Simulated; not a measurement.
# Sb4O8, PBE: a self-consistent calculation at fixed positions

Program: an electronic-structure code (development build), plane waves with its own PAW datasets. The cell is a known structure type with other elements put in, then strained and with its atoms displaced. It was generated, and needn't be a real material.

## Input

Lengths are in Å, energies in eV and positions fractional. Keys for the starting density, mixing and convergence are left out.

```yaml
crystal:
  lattice:
    - [0.002337, 5.02121, -0.000754]
    - [6.061899, -2.507781, 0.001307]
    - [1.671337, 0.00156, -5.194356]
  atoms:
    - { symbol: Sb, position: [0.501979, 0.503855, 0.996911] }
    - { symbol: Sb, position: [0.007641, 0.491667, 0.48838] }
    - { symbol: Sb, position: [0.251892, 0.997713, 0.746428] }
    - { symbol: Sb, position: [0.740736, 0.993331, 0.255315] }
    - { symbol: O, position: [0.236734, 0.341167, 0.34393] }
    - { symbol: O, position: [0.895202, 0.645473, 0.147124] }
    - { symbol: O, position: [0.752396, 0.653677, 0.650479] }
    - { symbol: O, position: [0.122609, 0.35542, 0.842299] }
    - { symbol: O, position: [0.520086, 0.201407, 0.030511] }
    - { symbol: O, position: [0.326525, 0.807956, 0.465928] }
    - { symbol: O, position: [0.491074, 0.810403, 0.967302] }
    - { symbol: O, position: [0.670312, 0.187104, 0.528835] }
kpoints:
  mp_grid: { grid: [4, 3, 4], shift: [0.0, 0.5, 0.0] }
magnetization:
  spin_polarized: false
scf:
  occupations: { method: fermi_dirac }
  lower_state_search: "off"
hamiltonian:
  pseudopotentials: { kind: paw }
  xc: pbe
basis:
  ecutwfc: 420
```

## Result

- Free energy: -30472.4755 eV per cell, -2539.3730 eV per atom (its zero depends on the PAW datasets)
- Energy extrapolated to zero smearing: -30472.4755 eV per cell
- Valence electrons: 108
- k-points at the start of the run: 26
- Spin: not polarised

Electrons near each atom are the smooth valence density's integral over a sphere (radii in Å: Sb 1.40, O 0.95). The spheres may overlap, only waves up to 11 Å⁻¹ are summed, and the values aren't ionic charges.

| Atom | Electrons |
|---|---|
| Sb 1 | 13.58 |
| Sb 2 | 13.40 |
| Sb 3 | 12.82 |
| Sb 4 | 12.87 |
| O 5 | 5.67 |
| O 6 | 5.66 |
| O 7 | 5.63 |
| O 8 | 5.66 |
| O 9 | 5.70 |
| O 10 | 5.70 |
| O 11 | 5.71 |
| O 12 | 5.71 |

Long-wave Fourier components of the smooth valence density, as its integral over the cell times exp(-iG·r), in electrons:

| h k l | d, Å | Re | Im |
|---|---|---|---|
| 0 1 0 | 5.772 | -5.07 | 0.18 |
| 0 0 1 | 5.195 | -0.56 | -0.62 |
| 0 1 1 | 4.630 | -1.58 | 1.24 |
| 1 0 0 | 4.606 | -7.80 | -0.50 |
| 1 -1 0 | 4.603 | -6.26 | 1.42 |
| 1 0 1 | 3.677 | -5.30 | -0.28 |
| 1 -1 -1 | 3.674 | 5.89 | -2.76 |
| 0 1 -1 | 3.381 | -1.05 | 0.32 |
| 1 0 -1 | 3.254 | -33.7 | 1.45 |
| 1 -1 1 | 3.254 | 33.6 | 0.06 |
| 1 1 0 | 3.055 | -13.8 | 0.06 |
| 1 -2 0 | 3.053 | -12.0 | -1.00 |
| 1 1 1 | 2.968 | 31.5 | 1.67 |
| 1 -2 -1 | 2.965 | -32.1 | 3.14 |

This state isn't known to be the ground state.
